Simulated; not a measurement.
# LaBi2O4I3Pb2F2, PBE: a self-consistent calculation at fixed positions

Program: an electronic-structure code (development build), plane waves with its own PAW datasets. The cell is a stack of two films. It was generated, and needn't be a real material.

## Input

Lengths are in Å, energies in eV and positions fractional. Keys for the starting density, mixing and convergence are left out.

```yaml
crystal:
  lattice:
    - [4.269776, 0.073781, 0.034626]
    - [0.165288, 9.545915, 0.276609]
    - [0.074763, 0.266601, 9.031219]
  atoms:
    - { symbol: La, position: [0.757619, 0.954138, 0.314638] }
    - { symbol: Bi, position: [0.221738, 0.669917, 0.122804] }
    - { symbol: Bi, position: [0.184002, 0.21426, 0.111297] }
    - { symbol: O, position: [0.740421, 0.788512, 0.106043] }
    - { symbol: O, position: [0.228828, 0.795129, 0.380045] }
    - { symbol: O, position: [0.717752, 0.087244, 0.121297] }
    - { symbol: O, position: [0.202032, 0.099417, 0.33539] }
    - { symbol: I, position: [0.75178, 0.424443, 0.35434] }
    - { symbol: Pb, position: [0.180694, 0.297602, 0.563072] }
    - { symbol: Pb, position: [0.733829, 0.979881, 0.838776] }
    - { symbol: I, position: [0.248982, 0.8092, 0.627326] }
    - { symbol: I, position: [0.764509, 0.450493, 0.852295] }
    - { symbol: F, position: [0.230792, 0.167896, 0.837947] }
    - { symbol: F, position: [0.715633, 0.130926, 0.599108] }
kpoints:
  mp_grid: { grid: [4, 2, 2], shift: [0.5, 0.0, 0.5] }
magnetization:
  spin_polarized: false
scf:
  occupations: { method: fermi_dirac }
  lower_state_search: "off"
hamiltonian:
  pseudopotentials: { kind: paw }
  xc: pbe
basis:
  ecutwfc: 420
```

## Result

- Free energy: -81284.4045 eV per cell, -5806.0289 eV per atom (its zero depends on the PAW datasets)
- Energy extrapolated to zero smearing: -81284.3768 eV per cell
- Valence electrons: 158
- k-points at the start of the run: 8
- Spin: not polarised

Electrons near each atom are the smooth valence density's integral over a sphere (radii in Å: La 1.40, Bi 1.40, O 0.95, I 1.40, Pb 1.40, F 0.96). The spheres may overlap, only waves up to 11 Å⁻¹ are summed, and the values aren't ionic charges.

| Atom | Electrons |
|---|---|
| La 1 | 8.30 |
| Bi 2 | 12.51 |
| Bi 3 | 12.52 |
| O 4 | 5.51 |
| O 5 | 5.50 |
| O 6 | 5.64 |
| O 7 | 5.57 |
| I 8 | 15.13 |
| Pb 9 | 11.77 |
| Pb 10 | 11.72 |
| I 11 | 15.03 |
| I 12 | 15.05 |
| F 13 | 6.63 |
| F 14 | 6.64 |

Long-wave Fourier components of the smooth valence density, as its integral over the cell times exp(-iG·r), in electrons:

| h k l | d, Å | Re | Im |
|---|---|---|---|
| 0 1 0 | 9.530 | 11.9 | -12.7 |
| 0 0 1 | 9.019 | -0.21 | -6.60 |
| 0 1 1 | 6.749 | 2.19 | 3.97 |
| 0 1 -1 | 6.369 | -4.75 | -1.33 |
| 0 2 0 | 4.765 | -8.60 | 9.58 |
| 0 0 2 | 4.510 | -9.04 | -2.93 |
| 0 2 1 | 4.318 | -3.32 | -16.1 |
| 1 0 0 | 4.268 | 11.1 | 0.48 |
| 0 1 2 | 4.171 | 6.39 | -15.0 |
| 0 2 -1 | 4.115 | 16.3 | -26.3 |
| 0 1 -2 | 3.988 | -16.9 | 7.66 |
| 1 1 0 | 3.945 | 5.35 | -12.1 |
| 1 0 1 | 3.880 | -2.64 | 7.34 |
| 1 -1 0 | 3.846 | -11.3 | 0.10 |

This state isn't known to be the ground state.
